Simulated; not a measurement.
# Sb2Se3N, a composed functional: a self-consistent calculation at fixed positions

Program: an electronic-structure code (development build), plane waves with its own PAW datasets. The cell is a crystal's, with a point defect. It was generated, and needn't be a real material.

## Input

Lengths are in Å, energies in eV and positions fractional. Keys for the starting density, mixing and convergence are left out.

```yaml
crystal:
  lattice:
    - [4.092248, -0.136136, 0.047367]
    - [-2.164021, 3.704232, 0.04491]
    - [-1.97412, 1.466239, 9.846562]
  atoms:
    - { symbol: Sb, position: [0.560159, 0.344008, 0.796768] }
    - { symbol: Sb, position: [0.395943, 0.573662, 0.182343] }
    - { symbol: Se, position: [0.814991, 0.271409, 0.381771] }
    - { symbol: Se, position: [0.192671, 0.772072, 0.63605] }
    - { symbol: Se, position: [0.007786, 0.011873, 0.011372] }
    - { symbol: "N", position: [0.579019, 0.603883, 0.47235] }
kpoints:
  mp_grid: { grid: [5, 5, 2], shift: [0.5, 0.5, 0.5] }
magnetization:
  spin_polarized: false
scf:
  occupations: { method: fermi_dirac }
  lower_state_search: "off"
hamiltonian:
  pseudopotentials: { kind: paw }
  xc:
    exchange: { pbe: { weight: 1.0, kappa: 0.492, mu: 0.1701 } }
    correlation: lda
basis:
  ecutwfc: 420
```

## Result

- Free energy: -29798.5515 eV per cell, -4966.4252 eV per atom (its zero depends on the PAW datasets)
- Energy extrapolated to zero smearing: -29798.4959 eV per cell
- Valence electrons: 83
- k-points at the start of the run: 25
- Spin: not polarised

Electrons near each atom are the smooth valence density's integral over a sphere (radii in Å: Sb 1.40, Se 1.40, N 1.02). The spheres may overlap, only waves up to 11 Å⁻¹ are summed, and the values aren't ionic charges.

| Atom | Electrons |
|---|---|
| Sb 1 | 12.88 |
| Sb 2 | 12.87 |
| Se 3 | 14.68 |
| Se 4 | 14.78 |
| Se 5 | 14.93 |
| N 6 | 4.30 |

Long-wave Fourier components of the smooth valence density, as its integral over the cell times exp(-iG·r), in electrons:

| h k l | d, Å | Re | Im |
|---|---|---|---|
| 0 0 1 | 9.840 | -0.95 | -0.08 |
| 0 0 2 | 4.920 | -0.84 | -2.73 |
| 1 -1 -1 | 3.636 | 1.90 | 5.65 |
| 0 1 0 | 3.584 | -5.50 | -2.44 |
| 1 -1 0 | 3.559 | 0.18 | -2.39 |
| 0 1 1 | 3.555 | 5.05 | 2.03 |
| 1 0 0 | 3.455 | 0.48 | -1.45 |
| 1 0 -1 | 3.342 | -3.95 | -2.39 |
| 0 0 3 | 3.280 | 8.46 | -10.3 |
| 1 -1 -2 | 3.279 | 7.96 | 7.38 |
| 0 1 -1 | 3.207 | 13.8 | -7.07 |
| 1 0 1 | 3.184 | 9.69 | -5.98 |
| 0 1 2 | 3.146 | 46.3 | 0.02 |
| 1 -1 1 | 3.117 | 46.3 | -1.48 |

This state isn't known to be the ground state.
